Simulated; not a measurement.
# Gd2Mg6Si3, PBE: a self-consistent calculation at fixed positions

Program: an electronic-structure code (development build), plane waves with its own PAW datasets. The cell is a known structure type with other elements put in, then strained and with its atoms displaced. It was generated, and needn't be a real material.

## Input

Lengths are in Å, energies in eV and positions fractional. Keys for the starting density, mixing and convergence are left out.

```yaml
crystal:
  lattice:
    - [3.877626, 6.659099, -0.008876]
    - [-3.768773, 6.596252, 0.042957]
    - [-0.027504, 0.010441, 4.072802]
  atoms:
    - { symbol: Gd, position: [0.332867, 0.329368, 0.011609] }
    - { symbol: Gd, position: [0.679744, 0.655659, 0.98361] }
    - { symbol: Mg, position: [0.709961, 0.278206, 0.503856] }
    - { symbol: Mg, position: [0.290095, 0.998434, 0.500079] }
    - { symbol: Mg, position: [0.995621, 0.70324, 0.493496] }
    - { symbol: Si, position: [0.387754, 0.611083, 0.489786] }
    - { symbol: Si, position: [0.611101, 0.005076, 0.492421] }
    - { symbol: Si, position: [0.997617, 0.394015, 0.491758] }
    - { symbol: Mg, position: [0.191669, 0.806618, 0.992839] }
    - { symbol: Mg, position: [0.802002, 0.009203, 0.995552] }
    - { symbol: Mg, position: [0.988405, 0.192987, 0.996376] }
kpoints:
  mp_grid: { grid: [3, 3, 5], shift: [0.5, 0.0, 0.5] }
magnetization:
  spin_polarized: false
scf:
  occupations: { method: fermi_dirac, width: 0.0635 }
  lower_state_search: "off"
hamiltonian:
  pseudopotentials: { kind: paw }
  xc: pbe
basis:
  ecutwfc: 420
```

## Result

- Free energy: -32100.9246 eV per cell, -2918.2659 eV per atom (its zero depends on the PAW datasets)
- Energy extrapolated to zero smearing: -32100.4768 eV per cell
- Valence electrons: 108
- k-points at the start of the run: 23
- Spin: not polarised

Electrons near each atom are the smooth valence density's integral over a sphere (radii in Å: Gd 1.40, Mg 1.40, Si 1.40). The spheres may overlap, only waves up to 11 Å⁻¹ are summed, and the values aren't ionic charges.

| Atom | Electrons |
|---|---|
| Gd 1 | 15.86 |
| Gd 2 | 15.86 |
| Mg 3 | 9.27 |
| Mg 4 | 9.20 |
| Mg 5 | 9.26 |
| Si 6 | 3.44 |
| Si 7 | 3.49 |
| Si 8 | 3.49 |
| Mg 9 | 9.38 |
| Mg 10 | 9.44 |
| Mg 11 | 9.41 |

Long-wave Fourier components of the smooth valence density, as its integral over the cell times exp(-iG·r), in electrons:

| h k l | d, Å | Re | Im |
|---|---|---|---|
| 1 0 0 | 6.670 | 3.58 | 1.65 |
| 1 1 0 | 6.627 | 2.38 | 0.77 |
| 0 1 0 | 6.576 | 2.22 | -1.47 |
| 0 0 1 | 4.072 | 19.7 | 0.68 |
| 2 1 0 | 3.853 | 11.0 | 4.23 |
| 1 -1 0 | 3.822 | 9.36 | -6.43 |
| 1 2 0 | 3.798 | 14.1 | -5.28 |
| 1 0 -1 | 3.490 | 0.91 | 0.86 |
| 0 1 1 | 3.485 | -3.84 | -0.64 |
| 1 1 1 | 3.478 | 1.03 | 0.32 |
| 1 0 1 | 3.462 | -2.94 | 0.82 |
| 1 1 -1 | 3.462 | -3.00 | -0.94 |
| 0 1 -1 | 3.440 | -0.96 | -1.15 |
| 2 0 0 | 3.335 | -20.8 | 2.14 |

This state isn't known to be the ground state.
